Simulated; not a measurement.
# Hf2Zn4, a composed functional: a self-consistent calculation at fixed positions

Program: an electronic-structure code (development build), plane waves with its own PAW datasets. The cell matches entry 7221109 of the Crystallography Open Database, at 0.972 times its volume per atom.

## Input

Lengths are in Å, energies in eV and positions fractional. Keys for the starting density, mixing and convergence are left out.

```yaml
crystal:
  lattice:
    - [0.0, 3.625496, 3.625496]
    - [3.625496, 0.0, 3.625496]
    - [3.625496, 3.625496, 0.0]
  atoms:
    - { symbol: Hf, position: [0.0, 0.0, 0.0] }
    - { symbol: Hf, position: [0.25, 0.25, 0.25] }
    - { symbol: Zn, position: [0.625, 0.625, 0.625] }
    - { symbol: Zn, position: [0.125, 0.625, 0.625] }
    - { symbol: Zn, position: [0.625, 0.625, 0.125] }
    - { symbol: Zn, position: [0.625, 0.125, 0.625] }
kpoints:
  mp_grid: { grid: [3, 3, 3], shift: [0, 0, 0] }
magnetization:
  spin_polarized: false
scf:
  occupations: { method: fermi_dirac }
hamiltonian:
  pseudopotentials: { kind: paw }
  xc:
    exchange: pbe
    correlation: pbe
    exx: { coeff: 0.474, omega: 0.234 }
basis:
  ecutwfc: 420
```

## Result

The hybrid ran on the mesh above. Its free energy and density were then corrected to a 4×4×4 mesh, by adding the change that a PBE run showed between the two meshes.

- Free energy: -44720.8213 eV per cell, -7453.4702 eV per atom (its zero depends on the PAW datasets)
- Valence electrons: 100
- k-points at the start of the run: 4
- Spin: not polarised

Electrons near each atom are the smooth valence density's integral over a sphere (radii in Å: Hf 1.40, Zn 1.40). The spheres may overlap, only waves up to 11 Å⁻¹ are summed, and the values aren't ionic charges.

| Atom | Electrons |
|---|---|
| Hf 1 | 23.92 |
| Hf 2 | 23.92 |
| Zn 3 | 11.67 |
| Zn 4 | 11.67 |
| Zn 5 | 11.67 |
| Zn 6 | 11.67 |

Long-wave Fourier components of the smooth valence density, as its integral over the cell times exp(-iG·r), in electrons:

| h k l | d, Å | Re | Im |
|---|---|---|---|
| 0 1 0 | 4.186 | 6.75 | -6.75 |
| 1 0 0 | 4.186 | 6.75 | -6.75 |
| 1 1 1 | 4.186 | 6.75 | 6.75 |
| 0 0 1 | 4.186 | 6.75 | -6.75 |
| 1 -1 0 | 2.564 | 30.7 | 0.00 |
| 0 1 -1 | 2.564 | 30.7 | 0.00 |
| 1 0 -1 | 2.564 | 30.7 | 0.00 |
| 1 2 1 | 2.564 | 30.7 | 0.00 |
| 2 1 1 | 2.564 | 30.7 | 0.00 |
| 1 1 2 | 2.564 | 30.7 | 0.00 |
| 0 1 2 | 2.186 | 23.1 | 23.1 |
| 0 2 1 | 2.186 | 23.1 | 23.1 |
| 1 0 2 | 2.186 | 23.1 | 23.1 |
| 1 1 -1 | 2.186 | 23.1 | -23.1 |

This state isn't known to be the ground state.
